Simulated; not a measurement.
# RhSc3C4, BLYP: a self-consistent calculation at fixed positions

Program: an electronic-structure code (development build), plane waves with its own PAW datasets. The cell is a crystal's, with a point defect. It was generated, and needn't be a real material.

## Input

Lengths are in Å, energies in eV and positions fractional. Keys for the starting density, mixing and convergence are left out.

```yaml
crystal:
  lattice:
    - [-0.035347, 4.402777, 0.065049]
    - [3.394306, -0.027176, -0.084885]
    - [1.831867, 2.098017, -6.077743]
  atoms:
    - { symbol: Rh, position: [0.99921, 0.511519, 0.996557] }
    - { symbol: Sc, position: [0.502547, 0.002777, 0.002759] }
    - { symbol: Sc, position: [0.811453, 0.82122, 0.382864] }
    - { symbol: Sc, position: [0.217431, 0.187075, 0.616194] }
    - { symbol: C, position: [0.468868, 0.64402, 0.757199] }
    - { symbol: C, position: [0.790993, 0.606583, 0.751439] }
    - { symbol: C, position: [0.524031, 0.375064, 0.266359] }
    - { symbol: C, position: [0.204806, 0.377333, 0.259281] }
kpoints:
  mp_grid: { grid: [4, 6, 3], shift: [0.0, 0.5, 0.0] }
magnetization:
  spin_polarized: false
scf:
  occupations: { method: cold, width: 0.0937 }
  lower_state_search: "off"
hamiltonian:
  pseudopotentials: { kind: paw }
  xc: blyp
basis:
  ecutwfc: 420
```

## Result

- Free energy: -13853.0727 eV per cell, -1731.6341 eV per atom (its zero depends on the PAW datasets)
- Energy extrapolated to zero smearing: -13853.0708 eV per cell
- Valence electrons: 66
- k-points at the start of the run: 36
- Spin: not polarised

Electrons near each atom are the smooth valence density's integral over a sphere (radii in Å: Rh 1.40, Sc 1.40, C 1.06). The spheres may overlap, only waves up to 11 Å⁻¹ are summed, and the values aren't ionic charges.

| Atom | Electrons |
|---|---|
| Rh 1 | 16.76 |
| Sc 2 | 10.02 |
| Sc 3 | 9.90 |
| Sc 4 | 9.95 |
| C 5 | 4.25 |
| C 6 | 4.24 |
| C 7 | 4.21 |
| C 8 | 4.22 |

Long-wave Fourier components of the smooth valence density, as its integral over the cell times exp(-iG·r), in electrons:

| h k l | d, Å | Re | Im |
|---|---|---|---|
| 0 0 1 | 6.060 | 10.1 | 0.14 |
| 1 0 0 | 4.176 | 5.56 | -0.34 |
| 1 0 1 | 4.099 | 7.34 | 0.08 |
| 0 1 1 | 3.308 | -7.56 | 0.72 |
| 0 1 0 | 3.224 | -6.20 | 0.57 |
| 0 0 2 | 3.030 | 9.04 | 1.31 |
| 1 0 -1 | 3.020 | -2.72 | 0.99 |
| 1 0 2 | 2.934 | -3.75 | 1.29 |
| 1 -1 0 | 2.706 | 0.11 | -1.37 |
| 1 1 1 | 2.667 | 1.07 | -0.78 |
| 0 1 2 | 2.663 | -7.35 | -0.51 |
| 0 1 -1 | 2.536 | -7.74 | 1.41 |
| 1 -1 -1 | 2.525 | -23.8 | 0.55 |
| 1 1 2 | 2.461 | -21.8 | 2.03 |

This state isn't known to be the ground state.
